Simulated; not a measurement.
# Li2Zn2, r2SCAN: a self-consistent calculation at fixed positions

Program: an electronic-structure code (development build), plane waves with its own PAW datasets. The cell is strained, with displaced atoms. It was generated, and needn't be a real material.

## Input

Lengths are in Å, energies in eV and positions fractional. Keys for the starting density, mixing and convergence are left out.

```yaml
crystal:
  lattice:
    - [0.006943, 3.060593, 3.058965]
    - [3.008093, 0.00713, 3.058778]
    - [2.984095, 3.036408, 0.031128]
  atoms:
    - { symbol: Li, position: [0.009774, 0.007588, 0.003526] }
    - { symbol: Li, position: [0.251538, 0.232699, 0.272085] }
    - { symbol: Zn, position: [0.499813, 0.467921, 0.524029] }
    - { symbol: Zn, position: [0.743519, 0.749445, 0.754383] }
kpoints:
  mp_grid: { grid: [5, 5, 5], shift: [0.0, 0.0, 0.5] }
magnetization:
  spin_polarized: false
scf:
  occupations: { method: cold, width: 0.2886 }
  lower_state_search: "off"
hamiltonian:
  pseudopotentials: { kind: paw }
  xc: r2scan
basis:
  ecutwfc: 500
```

## Result

- Free energy: -7062.3952 eV per cell, -1765.5988 eV per atom (its zero depends on the PAW datasets)
- Energy extrapolated to zero smearing: -7062.3958 eV per cell
- Valence electrons: 30
- k-points at the start of the run: 63
- Spin: not polarised

Electrons near each atom are the smooth valence density's integral over a sphere (radii in Å: Li 1.40, Zn 1.40). The spheres may overlap, only waves up to 11 Å⁻¹ are summed, and the values aren't ionic charges.

| Atom | Electrons |
|---|---|
| Li 1 | 2.89 |
| Li 2 | 2.89 |
| Zn 3 | 11.37 |
| Zn 4 | 11.36 |

Long-wave Fourier components of the smooth valence density, as its integral over the cell times exp(-iG·r), in electrons:

| h k l | d, Å | Re | Im |
|---|---|---|---|
| 1 1 1 | 3.512 | -6.89 | -7.88 |
| 0 1 0 | 3.502 | -6.74 | 5.19 |
| 1 0 0 | 3.501 | -7.52 | 6.98 |
| 0 0 1 | 3.464 | -7.02 | 8.44 |
| 1 0 1 | 3.045 | -0.08 | -1.26 |
| 1 1 0 | 3.043 | -0.17 | 0.94 |
| 0 1 1 | 2.993 | -0.01 | 0.56 |
| 2 1 1 | 2.164 | 16.5 | 0.38 |
| 1 2 1 | 2.145 | 16.2 | 1.65 |
| 0 1 -1 | 2.141 | 16.0 | 2.86 |
| 1 -1 0 | 2.140 | 16.3 | -1.29 |
| 1 1 2 | 2.128 | 16.3 | -1.23 |
| 1 0 -1 | 2.123 | 16.3 | 1.60 |
| 2 2 1 | 1.842 | -4.61 | 2.65 |

This state isn't known to be the ground state.
